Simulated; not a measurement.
# B4Ru6Sm2, PBE: a self-consistent calculation at fixed positions

Program: an electronic-structure code (development build), plane waves with its own PAW datasets. The cell is strained, with displaced atoms. It was generated, and needn't be a real material.

## Input

Lengths are in Å, energies in eV and positions fractional. Keys for the starting density, mixing and convergence are left out.

```yaml
crystal:
  lattice:
    - [5.585052, -0.010738, 0.048618]
    - [-2.801826, 4.798948, -0.13744]
    - [0.052641, -0.141439, 5.952946]
  atoms:
    - { symbol: B, position: [0.315082, 0.63517, 0.997814] }
    - { symbol: B, position: [0.333453, 0.640115, 0.522775] }
    - { symbol: B, position: [0.641996, 0.274718, 0.012125] }
    - { symbol: B, position: [0.665815, 0.366911, 0.519746] }
    - { symbol: Ru, position: [0.465312, 0.970694, 0.233839] }
    - { symbol: Ru, position: [0.479785, 0.012029, 0.744576] }
    - { symbol: Ru, position: [0.538467, 0.516381, 0.250326] }
    - { symbol: Ru, position: [0.503933, 0.51993, 0.738397] }
    - { symbol: Ru, position: [0.991296, 0.511312, 0.238312] }
    - { symbol: Ru, position: [0.048441, 0.517647, 0.761902] }
    - { symbol: Sm, position: [0.989998, 0.014263, 0.006144] }
    - { symbol: Sm, position: [0.987597, 0.959959, 0.50149] }
kpoints:
  mp_grid: { grid: [4, 4, 3], shift: [0.0, 0.0, 0.5] }
magnetization:
  spin_polarized: false
scf:
  occupations: { method: fermi_dirac }
  lower_state_search: "off"
hamiltonian:
  pseudopotentials: { kind: paw }
  xc: pbe
basis:
  ecutwfc: 420
```

## Result

- Free energy: -52379.1781 eV per cell, -4364.9315 eV per atom (its zero depends on the PAW datasets)
- Energy extrapolated to zero smearing: -52378.5068 eV per cell
- Valence electrons: 140
- k-points at the start of the run: 26
- Spin: not polarised

Electrons near each atom are the smooth valence density's integral over a sphere (radii in Å: B 1.15, Ru 1.40, Sm 1.40). The spheres may overlap, only waves up to 11 Å⁻¹ are summed, and the values aren't ionic charges.

| Atom | Electrons |
|---|---|
| B 1 | 3.52 |
| B 2 | 3.39 |
| B 3 | 3.30 |
| B 4 | 3.16 |
| Ru 5 | 15.50 |
| Ru 6 | 15.55 |
| Ru 7 | 15.52 |
| Ru 8 | 15.79 |
| Ru 9 | 15.51 |
| Ru 10 | 15.73 |
| Sm 11 | 13.86 |
| Sm 12 | 13.90 |

Long-wave Fourier components of the smooth valence density, as its integral over the cell times exp(-iG·r), in electrons:

| h k l | d, Å | Re | Im |
|---|---|---|---|
| 0 0 1 | 5.947 | 1.99 | 0.15 |
| 1 -1 0 | 4.831 | -5.38 | -2.62 |
| 1 0 0 | 4.818 | -6.00 | -2.83 |
| 0 1 0 | 4.790 | -6.69 | 8.22 |
| 1 -1 1 | 3.823 | -8.85 | 3.77 |
| 0 1 -1 | 3.820 | -0.90 | -3.47 |
| 1 0 -1 | 3.760 | -4.02 | 0.65 |
| 1 0 1 | 3.728 | 7.43 | -2.39 |
| 1 -1 -1 | 3.680 | 0.39 | 3.77 |
| 0 1 1 | 3.647 | 3.05 | -3.98 |
| 0 0 2 | 2.974 | -34.3 | -5.74 |
| 2 -1 0 | 2.792 | 3.59 | 11.5 |
| 1 -2 0 | 2.776 | 1.72 | -4.17 |
| 1 1 0 | 2.768 | 2.78 | -1.12 |

This state isn't known to be the ground state.
